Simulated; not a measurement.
# BiP2, r2SCAN: a self-consistent calculation at fixed positions

Program: an electronic-structure code (development build), plane waves with its own PAW datasets. The cell is a known structure type with other elements put in, at an estimated volume. It was generated, and needn't be a real material.

## Input

Lengths are in Å, energies in eV and positions fractional. Keys for the starting density, mixing and convergence are left out.

```yaml
crystal:
  lattice:
    - [0.0, 3.089076, 3.089076]
    - [3.089076, 0.0, 3.089076]
    - [3.089076, 3.089076, 0.0]
  atoms:
    - { symbol: Bi, position: [0.0, 0.0, 0.0] }
    - { symbol: P, position: [0.25, 0.25, 0.25] }
    - { symbol: P, position: [0.75, 0.75, 0.75] }
kpoints:
  mp_grid: { grid: [5, 5, 5], shift: [0.0, 0.0, 0.0] }
magnetization:
  spin_polarized: false
scf:
  occupations: { method: gaussian, width: 0.0284 }
  lower_state_search: "off"
hamiltonian:
  pseudopotentials: { kind: paw }
  xc: r2scan
basis:
  ecutwfc: 500
```

## Result

- Free energy: -13925.6182 eV per cell, -4641.8727 eV per atom (its zero depends on the PAW datasets)
- Energy extrapolated to zero smearing: -13925.6176 eV per cell
- Valence electrons: 25
- k-points at the start of the run: 10
- Spin: not polarised

Electrons near each atom are the smooth valence density's integral over a sphere (radii in Å: Bi 1.40, P 1.39). The spheres may overlap, only waves up to 11 Å⁻¹ are summed, and the values aren't ionic charges.

| Atom | Electrons |
|---|---|
| Bi 1 | 13.04 |
| P 2 | 4.50 |
| P 3 | 4.50 |

Long-wave Fourier components of the smooth valence density, as its integral over the cell times exp(-iG·r), in electrons:

| h k l | d, Å | Re | Im |
|---|---|---|---|
| 0 1 0 | 3.567 | 9.24 | 0.00 |
| 1 0 0 | 3.567 | 9.24 | 0.00 |
| 0 0 1 | 3.567 | 9.24 | 0.00 |
| 1 1 1 | 3.567 | 9.24 | 0.00 |
| 0 1 1 | 3.089 | 4.37 | 0.00 |
| 1 0 1 | 3.089 | 4.37 | 0.00 |
| 1 1 0 | 3.089 | 4.37 | 0.00 |
| 1 -1 0 | 2.184 | 6.30 | 0.00 |
| 0 1 -1 | 2.184 | 6.30 | 0.00 |
| 1 0 -1 | 2.184 | 6.30 | 0.00 |
| 1 2 1 | 2.184 | 6.30 | 0.00 |
| 2 1 1 | 2.184 | 6.30 | 0.00 |
| 1 1 2 | 2.184 | 6.30 | 0.00 |
| 0 1 2 | 1.863 | 3.76 | 0.00 |

This state isn't known to be the ground state.
